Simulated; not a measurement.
# TeO2Dy2, r2SCAN: a self-consistent calculation at fixed positions

Program: an electronic-structure code (development build), plane waves with its own PAW datasets. The cell is a slab in vacuum. It was generated, and needn't be a real material.

## Input

Lengths are in Å, energies in eV and positions fractional. Keys for the starting density, mixing and convergence are left out.

```yaml
crystal:
  lattice:
    - [8.825458, 0.0, 0.0]
    - [-0.871796, 3.750282, 0.0]
    - [0.0, 0.0, 18.88974557]
  atoms:
    - { symbol: Te, position: [0.849898, 0.92759, 0.48306258] }
    - { symbol: O, position: [0.248439, 0.147045, 0.55002041] }
    - { symbol: O, position: [0.399073, 0.795954, 0.44997959] }
    - { symbol: Dy, position: [0.173408, 0.545184, 0.49718079], spin: 5.0 }
    - { symbol: Dy, position: [0.49753, 0.374978, 0.49907875], spin: 5.0 }
kpoints:
  mp_grid: { grid: [2, 5, 1], shift: [0.5, 0.0, 0.0] }
magnetization:
  spin_polarized: true
scf:
  occupations: { method: fermi_dirac }
hamiltonian:
  pseudopotentials: { kind: paw }
  xc: r2scan
efield:
  axis: 3
  dipole_correction: true
basis:
  ecutwfc: 500
```

## Result

- Free energy: -29374.5756 eV per cell, -5874.9151 eV per atom (its zero depends on the PAW datasets)
- Energy extrapolated to zero smearing: -29374.5286 eV per cell
- Valence electrons: 68
- k-points at the start of the run: 5
- Spin: collinear
- Total spin moment of the cell: about 9.6 μB

Electrons near each atom are the smooth valence density's integral over a sphere (radii in Å: Te 1.40, O 0.95, Dy 1.40). The spheres may overlap, only waves up to 11 Å⁻¹ are summed, and the values aren't ionic charges. The spin moments are the program's own, from other spheres that don't overlap.

| Atom | Electrons | Spin moment, μB |
|---|---|---|
| Te 1 | 14.05 | 0.00 |
| O 2 | 5.68 | -0.01 |
| O 3 | 5.68 | -0.02 |
| Dy 4 | 17.89 | 4.74 |
| Dy 5 | 17.76 | 4.61 |

Long-wave Fourier components of the smooth valence density, as its integral over the cell times exp(-iG·r), in electrons:

| h k l | d, Å | Re | Im |
|---|---|---|---|
| 0 0 1 | 18.890 | -66.4 | -2.16 |
| 0 0 2 | 9.445 | 61.7 | 4.08 |
| 1 0 0 | 8.596 | -5.70 | -13.9 |
| 1 0 1 | 7.824 | 7.32 | 14.0 |
| 1 0 -1 | 7.824 | 3.70 | 12.8 |
| 1 0 2 | 6.357 | -8.32 | -13.1 |
| 1 0 -2 | 6.357 | -1.60 | -10.9 |
| 0 0 3 | 6.297 | -54.8 | -5.62 |
| 1 0 3 | 5.080 | 8.62 | 11.3 |
| 1 0 -3 | 5.080 | -0.34 | 8.61 |
| 0 0 4 | 4.722 | 46.8 | 6.69 |
| 2 0 0 | 4.298 | -1.21 | 4.85 |
| 2 0 1 | 4.191 | 3.58 | -6.21 |
| 2 0 -1 | 4.191 | -1.68 | -2.62 |

This state isn't known to be the ground state. An open f shell has many self-consistent states, and a run often ends in a higher one.
